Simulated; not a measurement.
# ThS2, PBE: a self-consistent calculation at fixed positions

Program: an electronic-structure code (development build), plane waves with its own PAW datasets. The cell is a known structure type with other elements put in, then strained and with its atoms displaced. It was generated, and needn't be a real material.

## Input

Lengths are in Å, energies in eV and positions fractional. Keys for the starting density, mixing and convergence are left out.

```yaml
crystal:
  lattice:
    - [1.877391, 3.255197, -0.013242]
    - [-1.908751, 3.273302, -0.026436]
    - [0.021263, -0.036918, 6.207561]
  atoms:
    - { symbol: Th, position: [0.970845, 0.02072, 0.002266], spin: 0.3333 }
    - { symbol: S, position: [0.3255, 0.327712, 0.23226], spin: 0.3333 }
    - { symbol: S, position: [0.663972, 0.664778, 0.741], spin: 0.3333 }
kpoints:
  mp_grid: { grid: [6, 6, 3], shift: [0.5, 0.0, 0.5] }
magnetization:
  spin_polarized: true
scf:
  occupations: { method: fermi_dirac, width: 0.0543 }
hamiltonian:
  pseudopotentials: { kind: paw }
  xc: pbe
basis:
  ecutwfc: 420
total_charge: -1.0
```

## Result

- Free energy: -15032.2114 eV per cell, -5010.7371 eV per atom (its zero depends on the PAW datasets)
- Energy extrapolated to zero smearing: -15032.1967 eV per cell
- Valence electrons: 25
- k-points at the start of the run: 54
- Spin: collinear, with every site's spin moment under 0.01 μB

Electrons near each atom are the smooth valence density's integral over a sphere (radii in Å: Th 1.40, S 1.32). The spheres may overlap, only waves up to 11 Å⁻¹ are summed, and the values aren't ionic charges.

| Atom | Electrons |
|---|---|
| Th 1 | 9.01 |
| S 2 | 5.74 |
| S 3 | 5.60 |

Long-wave Fourier components of the smooth valence density, as its integral over the cell times exp(-iG·r), in electrons:

| h k l | d, Å | Re | Im |
|---|---|---|---|
| 0 0 1 | 6.207 | 9.26 | -0.08 |
| 0 1 0 | 3.289 | 1.52 | -0.68 |
| 1 1 0 | 3.264 | 1.30 | 0.05 |
| 1 0 0 | 3.262 | 1.47 | 0.75 |
| 0 0 2 | 3.104 | -1.39 | -1.11 |
| 0 1 -1 | 2.921 | 8.04 | -0.69 |
| 1 1 -1 | 2.903 | -0.81 | 0.36 |
| 0 1 1 | 2.892 | -0.91 | -1.01 |
| 1 0 -1 | 2.887 | 7.82 | 0.48 |
| 1 0 1 | 2.887 | -0.92 | 0.10 |
| 1 1 1 | 2.875 | 7.65 | 0.72 |
| 0 1 -2 | 2.271 | 3.47 | -0.37 |
| 1 1 -2 | 2.263 | 2.97 | -0.01 |
| 1 0 -2 | 2.248 | 3.33 | 0.17 |

This state isn't known to be the ground state.
